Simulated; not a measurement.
# Bi2BO5, r2SCAN: a self-consistent calculation at fixed positions

Program: an electronic-structure code (development build), plane waves with its own PAW datasets. The cell is a known structure type with other elements put in, at an estimated volume. It was generated, and needn't be a real material.

## Input

Lengths are in Å, energies in eV and positions fractional. Keys for the starting density, mixing and convergence are left out.

```yaml
crystal:
  lattice:
    - [0.0, 3.884705, 0.0]
    - [3.887722, 0.0, 0.0]
    - [1.943861, 1.942352, -6.877698]
  atoms:
    - { symbol: Bi, position: [0.0, 0.0, 0.0] }
    - { symbol: Bi, position: [0.68433, 0.68433, 0.63134] }
    - { symbol: B, position: [0.338, 0.338, 0.324] }
    - { symbol: O, position: [0.604, 0.104, 0.792] }
    - { symbol: O, position: [0.102, 0.602, 0.796] }
    - { symbol: O, position: [0.591, 0.305, 0.39] }
    - { symbol: O, position: [0.019, 0.305, 0.39] }
    - { symbol: O, position: [0.443, 0.443, 0.114] }
kpoints:
  mp_grid: { grid: [5, 5, 3], shift: [0.0, 0.5, 0.5] }
magnetization:
  spin_polarized: false
scf:
  occupations: { method: cold, width: 0.0856 }
  lower_state_search: "off"
hamiltonian:
  pseudopotentials: { kind: paw }
  xc: r2scan
basis:
  ecutwfc: 500
```

## Result

- Free energy: -27816.0810 eV per cell, -3477.0101 eV per atom (its zero depends on the PAW datasets)
- Energy extrapolated to zero smearing: -27816.0776 eV per cell
- Valence electrons: 63
- k-points at the start of the run: 38
- Spin: not polarised

Electrons near each atom are the smooth valence density's integral over a sphere (radii in Å: Bi 1.40, B 1.15, O 0.95). The spheres may overlap, only waves up to 11 Å⁻¹ are summed, and the values aren't ionic charges.

| Atom | Electrons |
|---|---|
| Bi 1 | 12.44 |
| Bi 2 | 12.70 |
| B 3 | 6.91 |
| O 4 | 5.70 |
| O 5 | 5.70 |
| O 6 | 6.02 |
| O 7 | 6.02 |
| O 8 | 5.76 |

Long-wave Fourier components of the smooth valence density, as its integral over the cell times exp(-iG·r), in electrons:

| h k l | d, Å | Re | Im |
|---|---|---|---|
| 0 0 1 | 6.878 | 1.70 | 7.22 |
| 0 1 0 | 3.741 | -3.41 | -3.97 |
| 0 1 1 | 3.741 | -3.41 | 3.97 |
| 1 0 1 | 3.739 | 0.78 | -7.71 |
| 1 0 0 | 3.739 | 0.78 | 7.71 |
| 0 0 2 | 3.439 | 1.72 | 1.90 |
| 0 1 2 | 2.965 | 21.6 | 2.02 |
| 0 1 -1 | 2.965 | 21.6 | -2.02 |
| 1 0 2 | 2.964 | 12.6 | 7.71 |
| 1 0 -1 | 2.964 | 12.6 | -7.71 |
| 1 1 1 | 2.748 | 9.30 | 0.00 |
| 1 -1 0 | 2.748 | 9.30 | 0.00 |
| 1 1 2 | 2.552 | 3.74 | -5.43 |
| 1 1 0 | 2.552 | 3.74 | 5.43 |

This state isn't known to be the ground state.
